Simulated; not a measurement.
# O4P2N2, a composed functional: a self-consistent calculation at fixed positions

Program: an electronic-structure code (development build), plane waves with its own PAW datasets. The cell is a known structure type with other elements put in, at an estimated volume. It was generated, and needn't be a real material.

## Input

Lengths are in Å, energies in eV and positions fractional. Keys for the starting density, mixing and convergence are left out.

```yaml
crystal:
  lattice:
    - [4.160604, 2.57584, 0.0]
    - [4.160604, -2.57584, 0.0]
    - [0.0, 0.0, -4.653748]
  atoms:
    - { symbol: O, position: [0.424, 0.826, 0.932] }
    - { symbol: O, position: [0.576, 0.174, 0.432] }
    - { symbol: O, position: [0.174, 0.576, 0.932] }
    - { symbol: O, position: [0.826, 0.424, 0.432] }
    - { symbol: P, position: [0.129, 0.871, 0.0] }
    - { symbol: P, position: [0.871, 0.129, 0.5] }
    - { symbol: "N", position: [0.915, 0.085, 0.797] }
    - { symbol: "N", position: [0.085, 0.915, 0.297] }
kpoints:
  mp_grid: { grid: [4, 4, 4], shift: [0.0, 0.0, 0.0] }
magnetization:
  spin_polarized: false
scf:
  occupations: { method: fermi_dirac, width: 0.0188 }
  lower_state_search: "off"
hamiltonian:
  pseudopotentials: { kind: paw }
  xc: { exchange: { pbe: 0.36, slater: 0.64 }, correlation: pbe }
basis:
  ecutwfc: 420
```

## Result

- Free energy: -4405.1529 eV per cell, -550.6441 eV per atom (its zero depends on the PAW datasets)
- Energy extrapolated to zero smearing: -4405.1509 eV per cell
- Valence electrons: 44
- k-points at the start of the run: 21
- Spin: not polarised

Electrons near each atom are the smooth valence density's integral over a sphere (radii in Å: O 0.95, P 1.39, N 1.02). The spheres may overlap, only waves up to 11 Å⁻¹ are summed, and the values aren't ionic charges.

| Atom | Electrons |
|---|---|
| O 1 | 5.81 |
| O 2 | 5.81 |
| O 3 | 5.81 |
| O 4 | 5.81 |
| P 5 | 12.03 |
| P 6 | 12.03 |
| N 7 | 5.69 |
| N 8 | 5.69 |

Long-wave Fourier components of the smooth valence density, as its integral over the cell times exp(-iG·r), in electrons:

| h k l | d, Å | Re | Im |
|---|---|---|---|
| 0 1 0 | 4.380 | 6.65 | 0.00 |
| 1 0 0 | 4.380 | 6.65 | 0.00 |
| 1 1 0 | 4.161 | 13.6 | 0.00 |
| 0 1 1 | 3.190 | -1.57 | 12.8 |
| 0 1 -1 | 3.190 | 1.57 | 12.8 |
| 1 0 1 | 3.190 | 1.57 | -12.8 |
| 1 0 -1 | 3.190 | -1.57 | -12.8 |
| 1 -1 0 | 2.576 | -10.2 | 0.00 |
| 1 2 0 | 2.442 | 9.77 | 0.00 |
| 2 1 0 | 2.442 | 9.77 | 0.00 |
| 0 0 2 | 2.327 | 6.46 | 13.7 |
| 1 -1 1 | 2.254 | -7.52 | 6.92 |
| 1 -1 -1 | 2.254 | 7.52 | 6.92 |
| 0 2 0 | 2.190 | 2.20 | 0.00 |

This state isn't known to be the ground state.
